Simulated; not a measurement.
# KCrF6Cs2, PBE +U: a self-consistent calculation at fixed positions

Program: an electronic-structure code (development build), plane waves with its own PAW datasets. The cell is strained, with displaced atoms. It was generated, and needn't be a real material.

## Input

Lengths are in Å, energies in eV and positions fractional. Keys for the starting density, mixing and convergence are left out.

```yaml
crystal:
  lattice:
    - [0.195732, 4.635755, 4.277254]
    - [4.831292, 0.071329, 4.401658]
    - [4.635126, 4.563993, 0.267494]
  atoms:
    - { symbol: K, position: [0.485622, 0.542487, 0.512915] }
    - { symbol: Cr, position: [0.975777, 0.95292, 0.066298] }
    - { symbol: F, position: [0.794817, 0.213598, 0.184201] }
    - { symbol: F, position: [0.254307, 0.788549, 0.210928] }
    - { symbol: F, position: [0.171398, 0.826619, 0.797716] }
    - { symbol: F, position: [0.800966, 0.206296, 0.810512] }
    - { symbol: F, position: [0.22836, 0.228422, 0.775138] }
    - { symbol: F, position: [0.85292, 0.739299, 0.203628] }
    - { symbol: Cs, position: [0.232978, 0.264228, 0.250825] }
    - { symbol: Cs, position: [0.787897, 0.755589, 0.748001] }
kpoints:
  mp_grid: { grid: [4, 4, 4], shift: [0.5, 0.5, 0.5] }
magnetization:
  spin_polarized: true
scf:
  occupations: { method: fermi_dirac }
hamiltonian:
  pseudopotentials: { kind: paw }
  xc: pbe
  hubbard:
    projectors: all-electron-atomic
    sites: [{ species: Cr, l: d, u_eff: 6.37 }]
basis:
  ecutwfc: 420
```

## Result

- Free energy: -21109.5146 eV per cell, -2110.9515 eV per atom (its zero depends on the PAW datasets)
- Energy extrapolated to zero smearing: -21109.5146 eV per cell
- Valence electrons: 83
- k-points at the start of the run: 32
- Spin: collinear
- Total spin moment of the cell: about 3.0 μB

Electrons near each atom are the smooth valence density's integral over a sphere (radii in Å: K 1.40, Cr 1.40, F 0.96, Cs 1.40). The spheres may overlap, only waves up to 11 Å⁻¹ are summed, and the values aren't ionic charges. The spin moments are the program's own, from other spheres that don't overlap.

| Atom | Electrons | Spin moment, μB |
|---|---|---|
| K 1 | 7.92 | 0.00 |
| Cr 2 | 15.90 | 1.87 |
| F 3 | 6.75 | 0.00 |
| F 4 | 6.72 | -0.01 |
| F 5 | 6.77 | 0.00 |
| F 6 | 6.71 | -0.02 |
| F 7 | 6.69 | -0.01 |
| F 8 | 7.11 | 0.06 |
| Cs 9 | 6.71 | 0.00 |
| Cs 10 | 6.71 | 0.00 |

Eigenvalues of the Hubbard occupation matrices (spin up; spin down):

- Cr 2 3d: 0.41 0.46 0.98 0.98 0.99; 0.13 0.20 0.22 0.34 0.40

Long-wave Fourier components of the smooth valence density, as its integral over the cell times exp(-iG·r), in electrons:

| h k l | d, Å | Re | Im |
|---|---|---|---|
| 1 1 1 | 5.356 | 12.6 | 1.55 |
| 0 1 0 | 5.237 | 12.4 | 4.59 |
| 1 0 0 | 5.043 | 18.1 | -0.26 |
| 0 0 1 | 4.930 | 15.0 | -3.69 |
| 0 1 1 | 4.621 | 22.3 | -0.90 |
| 1 0 1 | 4.562 | 20.8 | 0.28 |
| 1 1 0 | 4.192 | 20.0 | 4.35 |
| 1 2 1 | 3.252 | 11.8 | -2.68 |
| 1 -1 0 | 3.251 | 12.9 | -3.21 |
| 1 1 2 | 3.243 | 13.8 | -4.41 |
| 2 1 1 | 3.138 | 13.1 | 8.57 |
| 0 1 -1 | 3.038 | 9.03 | 1.51 |
| 1 0 -1 | 2.976 | 12.6 | 6.67 |
| 1 2 2 | 2.839 | -1.08 | 1.41 |

This state isn't known to be the ground state.
